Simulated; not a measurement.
# GdSi2Ru3, PBE: a self-consistent calculation at fixed positions

Program: an electronic-structure code (development build), plane waves with its own PAW datasets. The cell is a known structure type with other elements put in, then strained and with its atoms displaced. It was generated, and needn't be a real material.

## Input

Lengths are in Å, energies in eV and positions fractional. Keys for the starting density, mixing and convergence are left out.

```yaml
crystal:
  lattice:
    - [5.826443, -0.007738, -0.035843]
    - [-2.919923, 5.14221, 0.028016]
    - [-0.019732, 0.006417, 3.234453]
  atoms:
    - { symbol: Gd, position: [0.998922, 0.995682, 0.948975] }
    - { symbol: Si, position: [0.341523, 0.682169, 0.019039] }
    - { symbol: Si, position: [0.660403, 0.336045, 0.994151] }
    - { symbol: Ru, position: [0.482956, 0.97273, 0.479167] }
    - { symbol: Ru, position: [0.494723, 0.503694, 0.518] }
    - { symbol: Ru, position: [0.994232, 0.49701, 0.484186] }
kpoints:
  mp_grid: { grid: [4, 4, 6], shift: [0.0, 0.5, 0.0] }
magnetization:
  spin_polarized: false
scf:
  occupations: { method: fermi_dirac }
  lower_state_search: "off"
hamiltonian:
  pseudopotentials: { kind: paw }
  xc: pbe
basis:
  ecutwfc: 420
```

## Result

- Free energy: -28235.6607 eV per cell, -4705.9434 eV per atom (its zero depends on the PAW datasets)
- Energy extrapolated to zero smearing: -28235.2116 eV per cell
- Valence electrons: 74
- k-points at the start of the run: 48
- Spin: not polarised

Electrons near each atom are the smooth valence density's integral over a sphere (radii in Å: Gd 1.40, Si 1.40, Ru 1.40). The spheres may overlap, only waves up to 11 Å⁻¹ are summed, and the values aren't ionic charges.

| Atom | Electrons |
|---|---|
| Gd 1 | 15.80 |
| Si 2 | 4.70 |
| Si 3 | 4.20 |
| Ru 4 | 15.59 |
| Ru 5 | 15.52 |
| Ru 6 | 15.46 |

Long-wave Fourier components of the smooth valence density, as its integral over the cell times exp(-iG·r), in electrons:

| h k l | d, Å | Re | Im |
|---|---|---|---|
| 0 1 0 | 5.138 | -1.44 | 2.91 |
| 1 -1 0 | 5.074 | -1.38 | 0.96 |
| 1 0 0 | 5.063 | -1.53 | -1.27 |
| 0 0 1 | 3.234 | -17.6 | 2.18 |
| 1 -2 0 | 2.956 | 3.00 | 1.27 |
| 1 1 0 | 2.950 | 3.09 | -2.92 |
| 2 -1 0 | 2.913 | 2.71 | -1.02 |
| 1 -1 -1 | 2.743 | 17.0 | -7.34 |
| 0 1 1 | 2.742 | 17.6 | 0.55 |
| 1 0 -1 | 2.736 | 17.2 | -1.40 |
| 0 1 -1 | 2.732 | 17.1 | -3.06 |
| 1 0 1 | 2.715 | 16.7 | 3.32 |
| 1 -1 1 | 2.712 | 17.2 | 5.02 |
| 0 2 0 | 2.569 | 32.4 | 3.35 |

This state isn't known to be the ground state.
